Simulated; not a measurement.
# Co2B2Ho, PBE: a self-consistent calculation at fixed positions

Program: an electronic-structure code (development build), plane waves with its own PAW datasets. The cell matches entry 1510996 of the Crystallography Open Database, at 1.047 times its volume per atom.

## Input

Lengths are in Å, energies in eV and positions fractional. Keys for the starting density, mixing and convergence are left out.

```yaml
crystal:
  lattice:
    - [-1.80304393, 1.80304393, 4.69633118]
    - [1.80304393, -1.80304393, 4.69633118]
    - [1.80304393, 1.80304393, -4.69633118]
  atoms:
    - { symbol: Co, position: [0.75, 0.25, 0.5], spin: 3.0 }
    - { symbol: Co, position: [0.25, 0.75, 0.5], spin: 3.0 }
    - { symbol: B, position: [0.375, 0.375, 0.0] }
    - { symbol: B, position: [0.625, 0.625, 0.0] }
    - { symbol: Ho, position: [0.0, 0.0, 0.0], spin: 4.0 }
kpoints:
  mp_grid: { grid: [5, 5, 7], shift: [0.0, 0.0, 0.5] }
magnetization:
  spin_polarized: true
scf:
  occupations: { method: fermi_dirac, width: 0.0338 }
hamiltonian:
  pseudopotentials: { kind: paw }
  xc: pbe
basis:
  ecutwfc: 420
```

## Result

- Free energy: -21885.4705 eV per cell, -4377.0941 eV per atom (its zero depends on the PAW datasets)
- Energy extrapolated to zero smearing: -21885.4622 eV per cell
- Valence electrons: 61
- k-points at the start of the run: 88 (the crystal's symmetry wasn't imposed)
- Spin: collinear
- Total spin moment of the cell: about 3.9 μB

Electrons near each atom are the smooth valence density's integral over a sphere (radii in Å: Co 1.39, B 1.15, Ho 1.40). The spheres may overlap, only waves up to 11 Å⁻¹ are summed, and the values aren't ionic charges. The spin moments are the program's own, from other spheres that don't overlap.

| Atom | Electrons | Spin moment, μB |
|---|---|---|
| Co 1 | 17.13 | 0.06 |
| Co 2 | 17.13 | 0.06 |
| B 3 | 2.77 | -0.01 |
| B 4 | 2.77 | -0.01 |
| Ho 5 | 18.89 | 3.79 |

Long-wave Fourier components of the smooth valence density, as its integral over the cell times exp(-iG·r), in electrons:

| h k l | d, Å | Re | Im |
|---|---|---|---|
| 1 1 -1 | 4.696 | -12.8 | 0.00 |
| 0 1 0 | 3.366 | 12.2 | 0.00 |
| 0 1 -1 | 3.366 | 12.2 | 0.00 |
| 1 0 0 | 3.366 | 12.2 | 0.00 |
| 1 0 -1 | 3.366 | 12.2 | 0.00 |
| 0 0 1 | 2.550 | -9.04 | 0.00 |
| 1 -1 0 | 2.550 | -9.05 | 0.00 |
| 1 2 -2 | 2.364 | 12.3 | 0.00 |
| 1 2 -1 | 2.364 | 12.3 | 0.00 |
| 2 1 -2 | 2.364 | 12.3 | 0.00 |
| 2 1 -1 | 2.364 | 12.3 | 0.00 |
| 2 2 -2 | 2.348 | 30.9 | 0.00 |
| 0 2 -1 | 2.241 | 31.4 | 0.00 |
| 1 1 0 | 2.241 | 31.4 | 0.00 |

This state isn't known to be the ground state. An open f shell has many self-consistent states, and a run often ends in a higher one.
